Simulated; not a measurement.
# Ni4Ce2Si4, a composed functional: a self-consistent calculation at fixed positions

Program: an electronic-structure code (development build), plane waves with its own PAW datasets. The cell is a slab in vacuum. It was generated, and needn't be a real material.

## Input

Lengths are in Å, energies in eV and positions fractional. Keys for the starting density, mixing and convergence are left out.

```yaml
crystal:
  lattice:
    - [4.106224, 0.0, 0.0]
    - [-0.014806, 4.104069, 0.0]
    - [0.0, 0.0, 21.495449]
  atoms:
    - { symbol: Ni, position: [0.21168, 0.686003, 0.202942] }
    - { symbol: Ni, position: [0.674634, 0.15229, 0.432003] }
    - { symbol: Ni, position: [0.706579, 0.177849, 0.203655] }
    - { symbol: Ni, position: [0.172227, 0.670025, 0.426985] }
    - { symbol: Ce, position: [0.160951, 0.160442, 0.078493] }
    - { symbol: Ce, position: [0.692875, 0.695753, 0.321121] }
    - { symbol: Si, position: [0.678788, 0.68958, 0.143807] }
    - { symbol: Si, position: [0.217924, 0.183555, 0.375599] }
    - { symbol: Si, position: [0.694926, 0.658536, 0.024642] }
    - { symbol: Si, position: [0.170558, 0.200046, 0.25424] }
kpoints:
  mp_grid: { grid: [5, 5, 1], shift: [0.5, 0.5, 0.0] }
magnetization:
  spin_polarized: false
scf:
  occupations: { method: fermi_dirac }
  lower_state_search: standard
hamiltonian:
  pseudopotentials: { kind: paw }
  xc: { exchange: r2scan, correlation: pbe }
basis:
  ecutwfc: 500
```

## Result

- Free energy: -39114.5367 eV per cell, -3911.4537 eV per atom (its zero depends on the PAW datasets)
- Energy extrapolated to zero smearing: -39114.3117 eV per cell
- Valence electrons: 112
- k-points at the start of the run: 13
- Spin: not polarised

Electrons near each atom are the smooth valence density's integral over a sphere (radii in Å: Ni 1.38, Ce 1.40, Si 1.40). The spheres may overlap, only waves up to 11 Å⁻¹ are summed, and the values aren't ionic charges.

| Atom | Electrons |
|---|---|
| Ni 1 | 17.79 |
| Ni 2 | 17.39 |
| Ni 3 | 17.81 |
| Ni 4 | 17.45 |
| Ce 5 | 9.20 |
| Ce 6 | 9.27 |
| Si 7 | 3.48 |
| Si 8 | 3.65 |
| Si 9 | 3.09 |
| Si 10 | 3.65 |

Long-wave Fourier components of the smooth valence density, as its integral over the cell times exp(-iG·r), in electrons:

| h k l | d, Å | Re | Im |
|---|---|---|---|
| 0 0 1 | 21.495 | -13.3 | -76.0 |
| 0 0 2 | 10.748 | -8.89 | 6.35 |
| 0 0 3 | 7.165 | -21.4 | -20.8 |
| 0 0 4 | 5.374 | 0.57 | 45.4 |
| 0 0 5 | 4.299 | 40.9 | -28.2 |
| 1 0 0 | 4.106 | 0.73 | 0.64 |
| 0 1 0 | 4.104 | 3.08 | 1.81 |
| 1 0 1 | 4.033 | 3.59 | -3.44 |
| 1 0 -1 | 4.033 | 1.31 | -3.76 |
| 0 1 1 | 4.031 | 3.39 | -5.20 |
| 0 1 -1 | 4.031 | -1.89 | -2.83 |
| 1 0 2 | 3.836 | -2.64 | -5.57 |
| 1 0 -2 | 3.836 | 6.89 | -0.49 |
| 0 1 2 | 3.834 | -3.65 | -6.37 |

This state isn't known to be the ground state.
